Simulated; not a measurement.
# Pb4F4Cl4, a composed functional: a self-consistent calculation at fixed positions

Program: an electronic-structure code (development build), plane waves with its own PAW datasets. The cell is strained, with displaced atoms. It was generated, and needn't be a real material.

## Input

Lengths are in Å, energies in eV and positions fractional. Keys for the starting density, mixing and convergence are left out.

```yaml
crystal:
  lattice:
    - [8.200477, 0.04197, -0.023228]
    - [0.020985, 4.380827, 0.009036]
    - [4.079763, 0.036915, 7.463743]
  atoms:
    - { symbol: Pb, position: [0.046042, 0.270512, 0.177317] }
    - { symbol: Pb, position: [0.510911, 0.252781, 0.199838] }
    - { symbol: Pb, position: [0.476646, 0.826822, 0.79378] }
    - { symbol: Pb, position: [0.968609, 0.74942, 0.797666] }
    - { symbol: F, position: [0.098236, 0.767777, 0.018529] }
    - { symbol: F, position: [0.647754, 0.745763, 0.993996] }
    - { symbol: F, position: [0.382407, 0.27644, 0.996358] }
    - { symbol: F, position: [0.876178, 0.265078, 0.00429] }
    - { symbol: Cl, position: [0.274655, 0.266349, 0.66257] }
    - { symbol: Cl, position: [0.800585, 0.285578, 0.627468] }
    - { symbol: Cl, position: [0.193406, 0.750687, 0.329148] }
    - { symbol: Cl, position: [0.682741, 0.721599, 0.343606] }
kpoints:
  mp_grid: { grid: [3, 4, 3], shift: [0.5, 0.0, 0.5] }
magnetization:
  spin_polarized: false
scf:
  occupations: { method: fermi_dirac, width: 0.025 }
  lower_state_search: "off"
hamiltonian:
  pseudopotentials: { kind: paw }
  xc: { exchange: r2scan, correlation: pbesol }
basis:
  ecutwfc: 500
```

## Result

- Free energy: -55345.3254 eV per cell, -4612.1104 eV per atom (its zero depends on the PAW datasets)
- Energy extrapolated to zero smearing: -55345.3254 eV per cell
- Valence electrons: 112
- k-points at the start of the run: 19
- Spin: not polarised

Electrons near each atom are the smooth valence density's integral over a sphere (radii in Å: Pb 1.40, F 0.96, Cl 1.28). The spheres may overlap, only waves up to 11 Å⁻¹ are summed, and the values aren't ionic charges.

| Atom | Electrons |
|---|---|
| Pb 1 | 11.71 |
| Pb 2 | 11.66 |
| Pb 3 | 11.63 |
| Pb 4 | 11.68 |
| F 5 | 6.72 |
| F 6 | 6.72 |
| F 7 | 6.73 |
| F 8 | 6.71 |
| Cl 9 | 6.21 |
| Cl 10 | 6.19 |
| Cl 11 | 6.22 |
| Cl 12 | 6.20 |

Long-wave Fourier components of the smooth valence density, as its integral over the cell times exp(-iG·r), in electrons:

| h k l | d, Å | Re | Im |
|---|---|---|---|
| 0 0 1 | 7.475 | 28.8 | -0.69 |
| 1 0 0 | 7.207 | 1.38 | -0.64 |
| 1 0 1 | 7.173 | -0.23 | 0.07 |
| 0 1 0 | 4.381 | -0.59 | -0.87 |
| 1 0 -1 | 4.269 | 4.34 | -0.70 |
| 1 0 2 | 4.248 | 0.76 | 0.82 |
| 2 0 1 | 4.100 | -0.50 | 0.41 |
| 0 1 1 | 3.787 | -16.4 | 3.51 |
| 0 1 -1 | 3.772 | 18.2 | -5.65 |
| 1 1 1 | 3.756 | -2.05 | -2.09 |
| 1 1 0 | 3.755 | -7.66 | -0.05 |
| 0 0 2 | 3.738 | -10.1 | -4.21 |
| 1 -1 0 | 3.732 | -0.23 | -3.59 |
| 1 -1 1 | 3.721 | 1.81 | -3.89 |

This state isn't known to be the ground state.
